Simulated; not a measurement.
# Os4Th2, r2SCAN: a self-consistent calculation at fixed positions

Program: an electronic-structure code (development build), plane waves with its own PAW datasets. The cell matches entry 1523003 of the Crystallography Open Database, at 1.031 times its volume per atom.

## Input

Lengths are in Å, energies in eV and positions fractional. Keys for the starting density, mixing and convergence are left out.

```yaml
crystal:
  lattice:
    - [0.0, 3.897269, 3.897269]
    - [3.897269, 0.0, 3.897269]
    - [3.897269, 3.897269, 0.0]
  atoms:
    - { symbol: Os, position: [0.625, 0.625, 0.625] }
    - { symbol: Os, position: [0.125, 0.625, 0.625] }
    - { symbol: Os, position: [0.625, 0.625, 0.125] }
    - { symbol: Os, position: [0.625, 0.125, 0.625] }
    - { symbol: Th, position: [0.0, 0.0, 0.0] }
    - { symbol: Th, position: [0.25, 0.25, 0.25] }
kpoints:
  mp_grid: { grid: [4, 4, 4], shift: [0.0, 0.0, 0.0] }
magnetization:
  spin_polarized: false
scf:
  occupations: { method: gaussian, width: 0.0222 }
  lower_state_search: "off"
hamiltonian:
  pseudopotentials: { kind: paw }
  xc: r2scan
basis:
  ecutwfc: 500
```

## Result

- Free energy: -72080.9949 eV per cell, -12013.4991 eV per atom (its zero depends on the PAW datasets)
- Energy extrapolated to zero smearing: -72080.9942 eV per cell
- Valence electrons: 88
- k-points at the start of the run: 8
- Spin: not polarised

Electrons near each atom are the smooth valence density's integral over a sphere (radii in Å: Os 1.40, Th 1.40). The spheres may overlap, only waves up to 11 Å⁻¹ are summed, and the values aren't ionic charges.

| Atom | Electrons |
|---|---|
| Os 1 | 14.90 |
| Os 2 | 14.90 |
| Os 3 | 14.90 |
| Os 4 | 14.90 |
| Th 5 | 8.64 |
| Th 6 | 8.64 |

Long-wave Fourier components of the smooth valence density, as its integral over the cell times exp(-iG·r), in electrons:

| h k l | d, Å | Re | Im |
|---|---|---|---|
| 0 0 1 | 4.500 | -10.4 | 10.4 |
| 0 1 0 | 4.500 | -10.4 | 10.4 |
| 1 0 0 | 4.500 | -10.4 | 10.4 |
| 1 1 1 | 4.500 | -10.4 | -10.4 |
| 1 2 1 | 2.756 | 6.08 | 0.00 |
| 2 1 1 | 2.756 | 6.08 | 0.00 |
| 0 1 -1 | 2.756 | 6.08 | 0.00 |
| 1 0 -1 | 2.756 | 6.08 | 0.00 |
| 1 1 2 | 2.756 | 6.08 | 0.00 |
| 1 -1 0 | 2.756 | 6.08 | 0.00 |
| 0 2 1 | 2.350 | 11.5 | 11.5 |
| 1 2 2 | 2.350 | 11.5 | -11.5 |
| 2 0 1 | 2.350 | 11.5 | 11.5 |
| 2 1 2 | 2.350 | 11.5 | -11.5 |

This state isn't known to be the ground state.
